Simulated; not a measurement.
# Mo4Li4S8, PBE: a self-consistent calculation at fixed positions

Program: an electronic-structure code (development build), plane waves with its own PAW datasets. The cell matches entry 1531962 of the Crystallography Open Database, at 0.974 times its volume per atom.

## Input

Lengths are in Å, energies in eV and positions fractional. Keys for the starting density, mixing and convergence are left out.

```yaml
crystal:
  lattice:
    - [6.90182774, 0.0, 0.0]
    - [-3.17068757, 5.47853268, 0.0]
    - [0.10054882, 0.23307422, 6.1898878]
  atoms:
    - { symbol: Mo, position: [0.506, 0.7342, 0.5138] }
    - { symbol: Mo, position: [0.494, 0.2658, 0.4862] }
    - { symbol: Li, position: [0.03, 0.7481, 0.013] }
    - { symbol: Li, position: [0.97, 0.2519, 0.987] }
    - { symbol: Mo, position: [0.9187, 0.7251, 0.4977] }
    - { symbol: Mo, position: [0.0813, 0.2749, 0.5023] }
    - { symbol: S, position: [0.1033, 0.5369, 0.7569] }
    - { symbol: S, position: [0.8967, 0.4631, 0.2431] }
    - { symbol: S, position: [0.6638, 0.5628, 0.7863] }
    - { symbol: S, position: [0.3362, 0.4372, 0.2137] }
    - { symbol: S, position: [0.1349, 0.0158, 0.771] }
    - { symbol: S, position: [0.8651, 0.9842, 0.229] }
    - { symbol: S, position: [0.6979, 0.0736, 0.7441] }
    - { symbol: S, position: [0.3021, 0.9264, 0.2559] }
    - { symbol: Li, position: [0.537, 0.7356, 0.009] }
    - { symbol: Li, position: [0.463, 0.2644, 0.991] }
kpoints:
  mp_grid: { grid: [3, 4, 3], shift: [0.0, 0.5, 0.0] }
magnetization:
  spin_polarized: false
scf:
  occupations: { method: fermi_dirac }
hamiltonian:
  pseudopotentials: { kind: paw }
  xc: pbe
basis:
  ecutwfc: 420
```

## Result

- Free energy: -27868.9616 eV per cell, -1741.8101 eV per atom (its zero depends on the PAW datasets)
- Energy extrapolated to zero smearing: -27868.9283 eV per cell
- Valence electrons: 116
- k-points at the start of the run: 18
- Spin: not polarised

Electrons near each atom are the smooth valence density's integral over a sphere (radii in Å: Mo 1.40, Li 1.40, S 1.32). The spheres may overlap, only waves up to 11 Å⁻¹ are summed, and the values aren't ionic charges.

| Atom | Electrons |
|---|---|
| Mo 1 | 12.55 |
| Mo 2 | 12.55 |
| Li 3 | 3.88 |
| Li 4 | 3.88 |
| Mo 5 | 12.90 |
| Mo 6 | 12.90 |
| S 7 | 5.58 |
| S 8 | 5.58 |
| S 9 | 5.65 |
| S 10 | 5.65 |
| S 11 | 5.52 |
| S 12 | 5.52 |
| S 13 | 5.45 |
| S 14 | 5.45 |
| Li 15 | 3.43 |
| Li 16 | 3.43 |

Long-wave Fourier components of the smooth valence density, as the integral over the cell of the density times exp(-iG·r), in electrons:

| h k l | d, Å | Re | Im |
|---|---|---|---|
| 0 0 1 | 6.190 | -33.8 | 0.00 |
| 1 0 0 | 5.970 | 3.11 | 0.00 |
| 1 -1 0 | 5.704 | 11.0 | 0.00 |
| 0 1 0 | 5.475 | -6.43 | 0.00 |
| 1 0 1 | 4.370 | -0.69 | 0.00 |
| 1 0 -1 | 4.228 | 6.08 | 0.00 |
| 1 -1 -1 | 4.211 | -6.19 | 0.00 |
| 0 1 1 | 4.180 | 2.26 | 0.00 |
| 1 -1 1 | 4.179 | -8.30 | 0.00 |
| 0 1 -1 | 4.026 | 4.69 | 0.00 |
| 2 -1 0 | 3.446 | 1.00 | 0.00 |
| 1 1 0 | 3.295 | -7.83 | 0.00 |
| 1 -2 0 | 3.160 | -1.31 | 0.00 |
| 0 0 2 | 3.095 | 17.6 | 0.00 |

This state isn't known to be the ground state.
